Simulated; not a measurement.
# YSbNi, r2SCAN with spin-orbit coupling: a self-consistent calculation at fixed positions

Program: an electronic-structure code (development build), plane waves with its own PAW datasets. The cell matches entry 1523479 of the Crystallography Open Database, at 0.988 times its volume per atom.

## Input

Lengths are in Å, energies in eV and positions fractional. Keys for the starting density, mixing and convergence are left out.

```yaml
crystal:
  lattice:
    - [0.0, 3.142985, 3.142985]
    - [3.142985, 0.0, 3.142985]
    - [3.142985, 3.142985, 0.0]
  atoms:
    - { symbol: "Y", position: [0.5, 0.5, 0.5] }
    - { symbol: Sb, position: [0.0, 0.0, 0.0] }
    - { symbol: Ni, position: [0.25, 0.25, 0.25] }
kpoints:
  mp_grid: { grid: [5, 5, 5], shift: [0.0, 0.0, 0.0] }
magnetization:
  noncollinear: true
  spin_orbit: true
scf:
  occupations: { method: fermi_dirac }
hamiltonian:
  pseudopotentials: { kind: paw_fr }
  xc: r2scan
basis:
  ecutwfc: 500
```

## Result

- Free energy: -16190.1008 eV per cell, -5396.7003 eV per atom (its zero depends on the PAW datasets)
- Energy extrapolated to zero smearing: -16190.0980 eV per cell
- Valence electrons: 44
- k-points at the start of the run: 10
- Spin: spinor wavefunctions, with every site's spin moment under 0.01 μB

Electrons near each atom are the smooth valence density's integral over a sphere (radii in Å: Y 1.40, Sb 1.40, Ni 1.38). The spheres may overlap, only waves up to 11 Å⁻¹ are summed, and the values aren't ionic charges.

| Atom | Electrons |
|---|---|
| Y 1 | 9.03 |
| Sb 2 | 13.32 |
| Ni 3 | 17.88 |

Long-wave Fourier components of the smooth valence density, as its integral over the cell times exp(-iG·r), in electrons:

| h k l | d, Å | Re | Im |
|---|---|---|---|
| 0 0 1 | 3.629 | 3.88 | -14.9 |
| 0 1 0 | 3.629 | 3.88 | -14.9 |
| 1 0 0 | 3.629 | 3.88 | -14.9 |
| 1 1 1 | 3.629 | 3.88 | 14.9 |
| 0 1 1 | 3.143 | 0.79 | 0.00 |
| 1 0 1 | 3.143 | 0.79 | 0.00 |
| 1 1 0 | 3.143 | 0.79 | 0.00 |
| 0 1 -1 | 2.222 | 21.4 | 0.00 |
| 1 0 -1 | 2.222 | 21.4 | 0.00 |
| 1 1 2 | 2.222 | 21.4 | 0.00 |
| 1 2 1 | 2.222 | 21.4 | 0.00 |
| 1 -1 0 | 2.222 | 21.4 | 0.00 |
| 2 1 1 | 2.222 | 21.4 | 0.00 |
| 0 1 2 | 1.895 | 2.90 | 9.94 |

This state isn't known to be the ground state.
